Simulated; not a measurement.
# Mg2Mo2N4, PBE: a self-consistent calculation at fixed positions

Program: an electronic-structure code (development build), plane waves with its own PAW datasets. The cell is strained, with displaced atoms. It was generated, and needn't be a real material.

## Input

Lengths are in Å, energies in eV and positions fractional. Keys for the starting density, mixing and convergence are left out.

```yaml
crystal:
  lattice:
    - [2.876892, 0.008121, 0.035273]
    - [-1.431408, 2.477739, -0.010578]
    - [0.127849, 0.029541, 10.294485]
  atoms:
    - { symbol: Mg, position: [0.008788, 0.010437, 0.997806] }
    - { symbol: Mg, position: [0.990848, 0.00608, 0.501127] }
    - { symbol: Mo, position: [0.339855, 0.661408, 0.751034] }
    - { symbol: Mo, position: [0.674055, 0.324162, 0.250936] }
    - { symbol: "N", position: [0.350865, 0.664246, 0.137092] }
    - { symbol: "N", position: [0.666856, 0.326949, 0.63935] }
    - { symbol: "N", position: [0.321513, 0.658149, 0.359852] }
    - { symbol: "N", position: [0.669085, 0.32677, 0.86368] }
kpoints:
  mp_grid: { grid: [7, 7, 2], shift: [0.0, 0.5, 0.0] }
magnetization:
  spin_polarized: false
scf:
  occupations: { method: fermi_dirac }
  lower_state_search: "off"
hamiltonian:
  pseudopotentials: { kind: paw }
  xc: pbe
basis:
  ecutwfc: 420
```

## Result

- Free energy: -15301.2100 eV per cell, -1912.6513 eV per atom (its zero depends on the PAW datasets)
- Energy extrapolated to zero smearing: -15301.2032 eV per cell
- Valence electrons: 68
- k-points at the start of the run: 50
- Spin: not polarised

Electrons near each atom are the smooth valence density's integral over a sphere (radii in Å: Mg 1.40, Mo 1.40, N 1.02). The spheres may overlap, only waves up to 11 Å⁻¹ are summed, and the values aren't ionic charges.

| Atom | Electrons |
|---|---|
| Mg 1 | 9.72 |
| Mg 2 | 9.65 |
| Mo 3 | 13.81 |
| Mo 4 | 13.83 |
| N 5 | 5.18 |
| N 6 | 5.20 |
| N 7 | 5.22 |
| N 8 | 5.21 |

Long-wave Fourier components of the smooth valence density, as the integral over the cell of the density times exp(-iG·r), in electrons:

| h k l | d, Å | Re | Im |
|---|---|---|---|
| 0 0 1 | 10.292 | 0.15 | 0.16 |
| 0 0 2 | 5.146 | -7.97 | 0.39 |
| 0 0 3 | 3.431 | 0.21 | 0.57 |
| 0 0 4 | 2.573 | 14.7 | -0.14 |
| 1 0 0 | 2.495 | 0.99 | 0.39 |
| 1 -1 0 | 2.483 | 0.93 | 1.54 |
| 0 1 0 | 2.482 | 1.22 | -1.18 |
| 1 0 1 | 2.438 | 2.65 | -0.83 |
| 1 -1 1 | 2.424 | -2.57 | 0.32 |
| 0 1 1 | 2.416 | -2.92 | -0.13 |
| 1 0 -1 | 2.411 | -3.24 | -0.37 |
| 0 1 -1 | 2.409 | 2.93 | -0.03 |
| 1 -1 -1 | 2.403 | 2.97 | -1.01 |
| 1 0 2 | 2.266 | 18.7 | 0.27 |

This state isn't known to be the ground state.
